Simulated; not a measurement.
# Ca4B4Mg4, a composed functional: a self-consistent calculation at fixed positions

Program: an electronic-structure code (development build), plane waves with its own PAW datasets. The cell is a known structure type with other elements put in, at an estimated volume. It was generated, and needn't be a real material.

## Input

Lengths are in Å, energies in eV and positions fractional. Keys for the starting density, mixing and convergence are left out.

```yaml
crystal:
  lattice:
    - [7.160754, 0.0, 0.0]
    - [0.0, 4.240969, 0.0]
    - [0.0, 0.0, 7.965132]
  atoms:
    - { symbol: Ca, position: [0.01945, 0.25, 0.68077] }
    - { symbol: Ca, position: [0.48055, 0.75, 0.18077] }
    - { symbol: Ca, position: [0.51945, 0.25, 0.81923] }
    - { symbol: Ca, position: [0.98055, 0.75, 0.31923] }
    - { symbol: B, position: [0.27073, 0.25, 0.38565] }
    - { symbol: B, position: [0.22927, 0.75, 0.88565] }
    - { symbol: B, position: [0.77073, 0.25, 0.11435] }
    - { symbol: B, position: [0.72927, 0.75, 0.61435] }
    - { symbol: Mg, position: [0.14423, 0.25, 0.06378] }
    - { symbol: Mg, position: [0.35577, 0.75, 0.56378] }
    - { symbol: Mg, position: [0.64423, 0.25, 0.43622] }
    - { symbol: Mg, position: [0.85577, 0.75, 0.93622] }
kpoints:
  mp_grid: { grid: [3, 4, 3], shift: [0.5, 0.0, 0.5] }
magnetization:
  spin_polarized: false
scf:
  occupations: { method: fermi_dirac }
  lower_state_search: "off"
hamiltonian:
  pseudopotentials: { kind: paw }
  xc: { exchange: { rpbe: 0.58, pbe: 0.42 }, correlation: pbe }
basis:
  ecutwfc: 420
```

## Result

- Free energy: -15601.8841 eV per cell, -1300.1570 eV per atom (its zero depends on the PAW datasets)
- Energy extrapolated to zero smearing: -15601.7255 eV per cell
- Valence electrons: 92
- k-points at the start of the run: 12
- Spin: not polarised

Electrons near each atom are the smooth valence density's integral over a sphere (radii in Å: Ca 1.40, B 1.15, Mg 1.40). The spheres may overlap, only waves up to 11 Å⁻¹ are summed, and the values aren't ionic charges.

| Atom | Electrons |
|---|---|
| Ca 1 | 8.45 |
| Ca 2 | 8.45 |
| Ca 3 | 8.45 |
| Ca 4 | 8.45 |
| B 5 | 2.32 |
| B 6 | 2.32 |
| B 7 | 2.32 |
| B 8 | 2.32 |
| Mg 9 | 8.97 |
| Mg 10 | 8.97 |
| Mg 11 | 8.97 |
| Mg 12 | 8.97 |

Long-wave Fourier components of the smooth valence density, as its integral over the cell times exp(-iG·r), in electrons:

| h k l | d, Å | Re | Im |
|---|---|---|---|
| 1 0 1 | 5.325 | 7.38 | 0.00 |
| 1 0 -1 | 5.325 | 7.38 | 0.00 |
| 0 0 2 | 3.983 | 5.50 | 0.00 |
| 0 1 1 | 3.743 | 6.75 | 0.00 |
| 0 1 -1 | 3.743 | -6.75 | 0.00 |
| 2 0 0 | 3.580 | 10.5 | 0.00 |
| 1 0 2 | 3.481 | -12.5 | 0.00 |
| 1 0 -2 | 3.481 | 12.5 | 0.00 |
| 1 1 1 | 3.317 | -15.4 | 0.00 |
| 1 1 -1 | 3.317 | -15.4 | 0.00 |
| 1 -1 1 | 3.317 | 15.4 | 0.00 |
| 1 -1 -1 | 3.317 | 15.4 | 0.00 |
| 2 0 1 | 3.266 | -4.74 | 0.00 |
| 2 0 -1 | 3.266 | 4.74 | 0.00 |

This state isn't known to be the ground state.
